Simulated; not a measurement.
# PtSe2, BLYP: a self-consistent calculation at fixed positions

Program: an electronic-structure code (development build), plane waves with its own PAW datasets. The cell matches entry 9009117 of the Crystallography Open Database, at 0.998 times its volume per atom.

## Input

Lengths are in Å, energies in eV and positions fractional. Keys for the starting density, mixing and convergence are left out.

```yaml
crystal:
  lattice:
    - [3.721866, 0.0, 0.0]
    - [-1.860933, 3.223232, 0.0]
    - [0.0, 0.0, 5.059099]
  atoms:
    - { symbol: Pt, position: [0.0, 0.0, 0.0] }
    - { symbol: Se, position: [0.33333, 0.66667, 0.25] }
    - { symbol: Se, position: [0.66667, 0.33333, 0.75] }
kpoints:
  mp_grid: { grid: [6, 6, 4], shift: [0.0, 0.0, 0.0] }
magnetization:
  spin_polarized: false
scf:
  occupations: { method: fermi_dirac }
  lower_state_search: "off"
hamiltonian:
  pseudopotentials: { kind: paw }
  xc: blyp
basis:
  ecutwfc: 420
```

## Result

- Free energy: -23510.1788 eV per cell, -7836.7263 eV per atom (its zero depends on the PAW datasets)
- Energy extrapolated to zero smearing: -23510.1686 eV per cell
- Valence electrons: 50
- k-points at the start of the run: 24
- Spin: not polarised

Electrons near each atom are the smooth valence density's integral over a sphere (radii in Å: Pt 1.40, Se 1.40). The spheres may overlap, only waves up to 11 Å⁻¹ are summed, and the values aren't ionic charges.

| Atom | Electrons |
|---|---|
| Pt 1 | 17.23 |
| Se 2 | 15.16 |
| Se 3 | 15.16 |

Long-wave Fourier components of the smooth valence density, as its integral over the cell times exp(-iG·r), in electrons:

| h k l | d, Å | Re | Im |
|---|---|---|---|
| 0 0 1 | 5.059 | 14.8 | 0.00 |
| 0 1 0 | 3.223 | 0.19 | 0.00 |
| 1 0 0 | 3.223 | 0.19 | 0.00 |
| 1 -1 0 | 3.223 | 0.19 | 0.00 |
| 0 1 1 | 2.718 | 27.4 | 0.00 |
| 0 1 -1 | 2.718 | -7.80 | 0.00 |
| 1 0 1 | 2.718 | -7.80 | 0.00 |
| 1 0 -1 | 2.718 | 27.4 | 0.00 |
| 1 -1 1 | 2.718 | 27.4 | 0.00 |
| 1 -1 -1 | 2.718 | -7.80 | 0.00 |
| 0 0 2 | 2.530 | -10.2 | 0.00 |
| 0 1 2 | 1.990 | 14.0 | 0.00 |
| 0 1 -2 | 1.990 | 14.1 | 0.00 |
| 1 0 2 | 1.990 | 14.1 | 0.00 |

This state isn't known to be the ground state.
